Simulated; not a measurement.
# Cu2S2, LDA +U: a self-consistent calculation at fixed positions

Program: an electronic-structure code (development build), plane waves with its own PAW datasets. The cell is a known structure type with other elements put in, at an estimated volume. It was generated, and needn't be a real material.

## Input

Lengths are in Å, energies in eV and positions fractional. Keys for the starting density, mixing and convergence are left out.

```yaml
crystal:
  lattice:
    - [5.147398, 2.573699, 2.573699]
    - [2.573699, 5.147398, 2.573699]
    - [2.573699, 2.573699, 5.147398]
  atoms:
    - { symbol: Cu, position: [0.0, 0.0, 0.0], spin: 1.0 }
    - { symbol: Cu, position: [0.5, 0.5, 0.5], spin: 1.0 }
    - { symbol: S, position: [0.25, 0.25, 0.25] }
    - { symbol: S, position: [0.75, 0.75, 0.75] }
kpoints:
  mp_grid: { grid: [6, 6, 6], shift: [0.0, 0.0, 0.0] }
magnetization:
  spin_polarized: true
scf:
  occupations: { method: fermi_dirac }
hamiltonian:
  pseudopotentials: { kind: paw }
  xc: lda
  hubbard:
    projectors: all-electron-ortho-atomic
    sites: [{ species: Cu, l: d, u_eff: 2.78 }]
basis:
  ecutwfc: 420
```

## Result

- Free energy: -14849.2912 eV per cell, -3712.3228 eV per atom (its zero depends on the PAW datasets)
- Energy extrapolated to zero smearing: -14849.2419 eV per cell
- Valence electrons: 50
- k-points at the start of the run: 32
- Spin: collinear, with every site's spin moment under 0.01 μB

Electrons near each atom are the smooth valence density's integral over a sphere (radii in Å: Cu 1.40, S 1.32). The spheres may overlap, only waves up to 11 Å⁻¹ are summed, and the values aren't ionic charges.

| Atom | Electrons |
|---|---|
| Cu 1 | 18.27 |
| Cu 2 | 18.27 |
| S 3 | 5.16 |
| S 4 | 5.16 |

Long-wave Fourier components of the smooth valence density, as its integral over the cell times exp(-iG·r), in electrons:

| h k l | d, Å | Re | Im |
|---|---|---|---|
| 1 0 1 | 2.972 | 23.9 | 0.00 |
| 1 1 0 | 2.972 | 23.9 | 0.00 |
| 0 1 1 | 2.972 | 23.9 | 0.00 |
| 2 2 2 | 2.972 | 23.9 | 0.00 |
| 1 1 2 | 2.574 | 30.6 | 0.00 |
| 1 2 1 | 2.574 | 30.6 | 0.00 |
| 2 1 1 | 2.574 | 30.6 | 0.00 |
| 0 1 -1 | 1.820 | 22.0 | 0.00 |
| 1 -1 0 | 1.820 | 22.0 | 0.00 |
| 1 0 -1 | 1.820 | 22.0 | 0.00 |
| 3 3 2 | 1.820 | 22.0 | 0.00 |
| 2 3 3 | 1.820 | 22.0 | 0.00 |
| 3 2 3 | 1.820 | 22.0 | 0.00 |
| 0 0 2 | 1.552 | 17.9 | 0.00 |

This state isn't known to be the ground state.
